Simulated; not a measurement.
# Ba4Cl8, PBE: a self-consistent calculation at fixed positions

Program: an electronic-structure code (development build), plane waves with its own PAW datasets. The cell is strained, with displaced atoms. It was generated, and needn't be a real material.

## Input

Lengths are in Å, energies in eV and positions fractional. Keys for the starting density, mixing and convergence are left out.

```yaml
crystal:
  lattice:
    - [-3.587027, -0.034626, 3.565266]
    - [3.536958, -7.181455, 3.584449]
    - [3.627164, 7.202409, 3.536151]
  atoms:
    - { symbol: Ba, position: [0.009387, 0.025865, 0.048574] }
    - { symbol: Ba, position: [0.983699, 0.498579, 0.497721] }
    - { symbol: Ba, position: [0.509636, 0.983388, 0.493607] }
    - { symbol: Ba, position: [0.557157, 0.499986, 0.019477] }
    - { symbol: Cl, position: [0.073312, 0.119467, 0.347076] }
    - { symbol: Cl, position: [0.95805, 0.617842, 0.872826] }
    - { symbol: Cl, position: [0.499402, 0.111469, 0.907036] }
    - { symbol: Cl, position: [0.480987, 0.625035, 0.392585] }
    - { symbol: Cl, position: [0.992897, 0.380166, 0.139376] }
    - { symbol: Cl, position: [0.034281, 0.840797, 0.617805] }
    - { symbol: Cl, position: [0.483201, 0.368012, 0.628458] }
    - { symbol: Cl, position: [0.485281, 0.866835, 0.105604] }
kpoints:
  mp_grid: { grid: [4, 2, 2], shift: [0.0, 0.5, 0.0] }
magnetization:
  spin_polarized: false
scf:
  occupations: { method: fermi_dirac }
  lower_state_search: "off"
hamiltonian:
  pseudopotentials: { kind: paw }
  xc: pbe
basis:
  ecutwfc: 420
```

## Result

- Free energy: -32462.9469 eV per cell, -2705.2456 eV per atom (its zero depends on the PAW datasets)
- Energy extrapolated to zero smearing: -32462.9469 eV per cell
- Valence electrons: 96
- k-points at the start of the run: 8
- Spin: not polarised

Electrons near each atom are the smooth valence density's integral over a sphere (radii in Å: Ba 1.40, Cl 1.28). The spheres may overlap, only waves up to 11 Å⁻¹ are summed, and the values aren't ionic charges.

| Atom | Electrons |
|---|---|
| Ba 1 | 7.49 |
| Ba 2 | 7.38 |
| Ba 3 | 7.33 |
| Ba 4 | 7.39 |
| Cl 5 | 6.37 |
| Cl 6 | 6.27 |
| Cl 7 | 6.25 |
| Cl 8 | 6.29 |
| Cl 9 | 6.31 |
| Cl 10 | 6.26 |
| Cl 11 | 6.24 |
| Cl 12 | 6.28 |

Long-wave Fourier components of the smooth valence density, as the integral over the cell of the density times exp(-iG·r), in electrons:

| h k l | d, Å | Re | Im |
|---|---|---|---|
| 0 0 1 | 8.282 | 0.81 | -4.92 |
| 0 1 0 | 8.250 | -1.13 | 0.91 |
| 0 1 -1 | 7.191 | 4.74 | -0.07 |
| 1 0 0 | 5.057 | -0.43 | -0.86 |
| 0 1 1 | 5.050 | -0.26 | -5.37 |
| 1 0 -1 | 4.341 | 1.80 | 6.31 |
| 0 1 -2 | 4.338 | 1.00 | 3.22 |
| 0 2 -1 | 4.324 | 3.37 | 0.23 |
| 1 1 0 | 4.317 | -3.08 | -6.46 |
| 1 -1 0 | 4.306 | -0.87 | -4.61 |
| 1 0 1 | 4.292 | -2.30 | 2.56 |
| 1 1 -1 | 4.163 | 21.6 | -1.57 |
| 0 0 2 | 4.141 | 22.2 | -4.39 |
| 0 2 0 | 4.125 | 20.1 | -0.90 |

This state isn't known to be the ground state.
